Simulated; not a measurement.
# V2H, a composed functional: a self-consistent calculation at fixed positions

Program: an electronic-structure code (development build), plane waves with its own PAW datasets. The cell is a known structure type with other elements put in, at an estimated volume. It was generated, and needn't be a real material.

## Input

Lengths are in Å, energies in eV and positions fractional. Keys for the starting density, mixing and convergence are left out.

```yaml
crystal:
  lattice:
    - [2.831949, 0.0, 0.0]
    - [-1.415975, 2.452543, 0.0]
    - [0.0, 0.0, 4.609903]
  atoms:
    - { symbol: V, position: [0.6667, 0.3333, 0.803], spin: 2.0 }
    - { symbol: V, position: [0.3333, 0.6667, 0.254], spin: -2.0 }
    - { symbol: H, position: [0.0, 0.0, 0.027] }
kpoints:
  mp_grid: { grid: [7, 7, 4], shift: [0, 0, 0] }
magnetization:
  spin_polarized: true
scf:
  occupations: { method: fermi_dirac }
hamiltonian:
  pseudopotentials: { kind: paw }
  xc: { preset: r2scan0, exx: 0.239 }
basis:
  ecutwfc: 500
```

## Result

- Free energy: -5846.0647 eV per cell, -1948.6882 eV per atom (its zero depends on the PAW datasets)
- Energy extrapolated to zero smearing: -5846.0578 eV per cell
- Valence electrons: 27
- k-points at the start of the run: 60
- Spin: collinear
- Total spin moment of the cell: about 0.1 μB

Electrons near each atom are the smooth valence density's integral over a sphere (radii in Å: V 1.40, H 0.66). The spheres may overlap, only waves up to 11 Å⁻¹ are summed, and the values aren't ionic charges. The spin moments are the program's own, from other spheres that don't overlap.

| Atom | Electrons | Spin moment, μB |
|---|---|---|
| V 1 | 12.35 | 1.64 |
| V 2 | 12.35 | -1.61 |
| H 3 | 0.77 | 0.00 |

Long-wave Fourier components of the smooth valence density, as its integral over the cell times exp(-iG·r), in electrons:

| h k l | d, Å | Re | Im |
|---|---|---|---|
| 0 0 1 | 4.610 | 3.96 | -0.71 |
| 0 1 0 | 2.453 | -6.63 | -0.01 |
| 1 0 0 | 2.453 | -6.63 | 0.01 |
| 1 -1 0 | 2.453 | -6.64 | -0.01 |
| 0 0 2 | 2.305 | -11.2 | 4.22 |
| 0 1 1 | 2.165 | 9.92 | -1.78 |
| 0 1 -1 | 2.165 | -11.0 | -1.99 |
| 1 0 1 | 2.165 | -11.0 | 1.99 |
| 1 0 -1 | 2.165 | 9.92 | 1.78 |
| 1 -1 1 | 2.165 | 9.91 | -1.79 |
| 1 -1 -1 | 2.165 | -11.0 | -1.99 |
| 0 1 2 | 1.680 | 6.61 | -2.47 |
| 0 1 -2 | 1.680 | 2.19 | 0.81 |
| 1 0 2 | 1.680 | 2.19 | -0.81 |

This state isn't known to be the ground state.
